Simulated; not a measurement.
# RbBH4, a composed functional: a self-consistent calculation at fixed positions

Program: an electronic-structure code (development build), plane waves with its own PAW datasets. The cell is strained, with displaced atoms. It was generated, and needn't be a real material.

## Input

Lengths are in Å, energies in eV and positions fractional. Keys for the starting density, mixing and convergence are left out.

```yaml
crystal:
  lattice:
    - [2.643486, 2.52029, 0.00496]
    - [2.643951, -2.520777, 0.042524]
    - [-0.034586, 0.028605, -3.868849]
  atoms:
    - { symbol: Rb, position: [0.995076, 0.013546, 0.969774] }
    - { symbol: B, position: [0.510615, 0.49635, 0.506345] }
    - { symbol: H, position: [0.466888, 0.247861, 0.681911] }
    - { symbol: H, position: [0.502835, 0.751368, 0.667694] }
    - { symbol: H, position: [0.265473, 0.524305, 0.327701] }
    - { symbol: H, position: [0.731502, 0.507766, 0.313402] }
kpoints:
  mp_grid: { grid: [5, 5, 5], shift: [0.5, 0.5, 0.5] }
magnetization:
  spin_polarized: false
scf:
  occupations: { method: fermi_dirac, width: 0.0588 }
  lower_state_search: "off"
hamiltonian:
  pseudopotentials: { kind: paw }
  xc: { exchange: pbe, correlation: pbe }
basis:
  ecutwfc: 420
```

## Result

- Free energy: -3487.1038 eV per cell, -581.1840 eV per atom (its zero depends on the PAW datasets)
- Energy extrapolated to zero smearing: -3487.1038 eV per cell
- Valence electrons: 16
- k-points at the start of the run: 63
- Spin: not polarised

Electrons near each atom are the smooth valence density's integral over a sphere (radii in Å: Rb 1.40, B 1.15, H 0.66). The spheres may overlap, only waves up to 11 Å⁻¹ are summed, and the values aren't ionic charges.

| Atom | Electrons |
|---|---|
| Rb 1 | 7.57 |
| B 2 | 4.09 |
| H 3 | 0.85 |
| H 4 | 0.89 |
| H 5 | 0.87 |
| H 6 | 0.89 |

Long-wave Fourier components of the smooth valence density, as its integral over the cell times exp(-iG·r), in electrons:

| h k l | d, Å | Re | Im |
|---|---|---|---|
| 0 0 1 | 3.868 | 1.83 | 1.09 |
| 1 0 0 | 3.648 | 1.48 | 0.13 |
| 0 1 0 | 3.648 | 1.62 | -0.31 |
| 0 1 -1 | 2.685 | 5.15 | -2.24 |
| 1 0 -1 | 2.656 | 5.22 | 0.58 |
| 1 0 1 | 2.652 | 5.40 | -0.32 |
| 1 1 0 | 2.643 | 4.80 | -0.28 |
| 0 1 1 | 2.624 | 5.30 | 1.42 |
| 1 -1 0 | 2.520 | 4.51 | 0.32 |
| 1 1 -1 | 2.201 | 1.62 | -0.28 |
| 1 1 1 | 2.164 | 1.52 | 0.13 |
| 1 -1 1 | 2.126 | 1.36 | 0.71 |
| 1 -1 -1 | 2.097 | 1.44 | -0.27 |
| 0 0 2 | 1.934 | 0.96 | 0.55 |

This state isn't known to be the ground state.
